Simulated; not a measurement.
# Cu2FeSnS4, r2SCAN: a self-consistent calculation at fixed positions

Program: an electronic-structure code (development build), plane waves with its own PAW datasets. The cell matches entry 9004745 of the Crystallography Open Database, at 1.027 times its volume per atom.

## Input

Lengths are in Å, energies in eV and positions fractional. Keys for the starting density, mixing and convergence are left out.

```yaml
crystal:
  lattice:
    - [-2.74942251, 2.74942251, 5.41156176]
    - [2.74942251, -2.74942251, 5.41156176]
    - [2.74942251, 2.74942251, -5.41156176]
  atoms:
    - { symbol: Cu, position: [0.75, 0.25, 0.5] }
    - { symbol: Cu, position: [0.25, 0.75, 0.5] }
    - { symbol: Fe, position: [0.0, 0.0, 0.0] }
    - { symbol: Sn, position: [0.5, 0.5, 0.0] }
    - { symbol: S, position: [0.62593, 0.62593, 0.51162] }
    - { symbol: S, position: [0.37407, 0.88569, 0.0] }
    - { symbol: S, position: [0.11431, 0.11431, 0.48838] }
    - { symbol: S, position: [0.88569, 0.37407, 0.0] }
kpoints:
  mp_grid: { grid: [4, 4, 5], shift: [0.5, 0.5, 0.5] }
magnetization:
  spin_polarized: false
scf:
  occupations: { method: fermi_dirac }
  lower_state_search: "off"
hamiltonian:
  pseudopotentials: { kind: paw }
  xc: r2scan
basis:
  ecutwfc: 500
```

## Result

- Free energy: -27411.6851 eV per cell, -3426.4606 eV per atom (its zero depends on the PAW datasets)
- Energy extrapolated to zero smearing: -27411.5561 eV per cell
- Valence electrons: 92
- k-points at the start of the run: 26
- Spin: not polarised

Electrons near each atom are the smooth valence density's integral over a sphere (radii in Å: Cu 1.40, Fe 1.40, Sn 1.40, S 1.32). The spheres may overlap, only waves up to 11 Å⁻¹ are summed, and the values aren't ionic charges.

| Atom | Electrons |
|---|---|
| Cu 1 | 18.65 |
| Cu 2 | 18.65 |
| Fe 3 | 15.49 |
| Sn 4 | 12.33 |
| S 5 | 5.43 |
| S 6 | 5.43 |
| S 7 | 5.43 |
| S 8 | 5.43 |

Long-wave Fourier components of the smooth valence density, as its integral over the cell times exp(-iG·r), in electrons:

| h k l | d, Å | Re | Im |
|---|---|---|---|
| 1 1 -1 | 5.412 | -10.2 | 0.00 |
| 0 1 0 | 4.902 | 3.39 | 0.00 |
| 0 1 -1 | 4.902 | 3.39 | 0.00 |
| 1 0 0 | 4.902 | 3.39 | 0.00 |
| 1 0 -1 | 4.902 | 3.39 | 0.00 |
| 0 0 1 | 3.888 | -9.56 | 0.00 |
| 1 -1 0 | 3.888 | -9.56 | 0.00 |
| 0 2 -1 | 3.158 | 49.9 | 11.4 |
| 1 1 0 | 3.158 | 49.9 | -11.4 |
| 1 1 -2 | 3.158 | 49.9 | -11.4 |
| 2 0 -1 | 3.158 | 49.9 | 11.4 |
| 1 2 -2 | 3.016 | 3.07 | 0.00 |
| 1 2 -1 | 3.016 | 3.07 | 0.00 |
| 2 1 -2 | 3.016 | 3.07 | 0.00 |

This state isn't known to be the ground state.
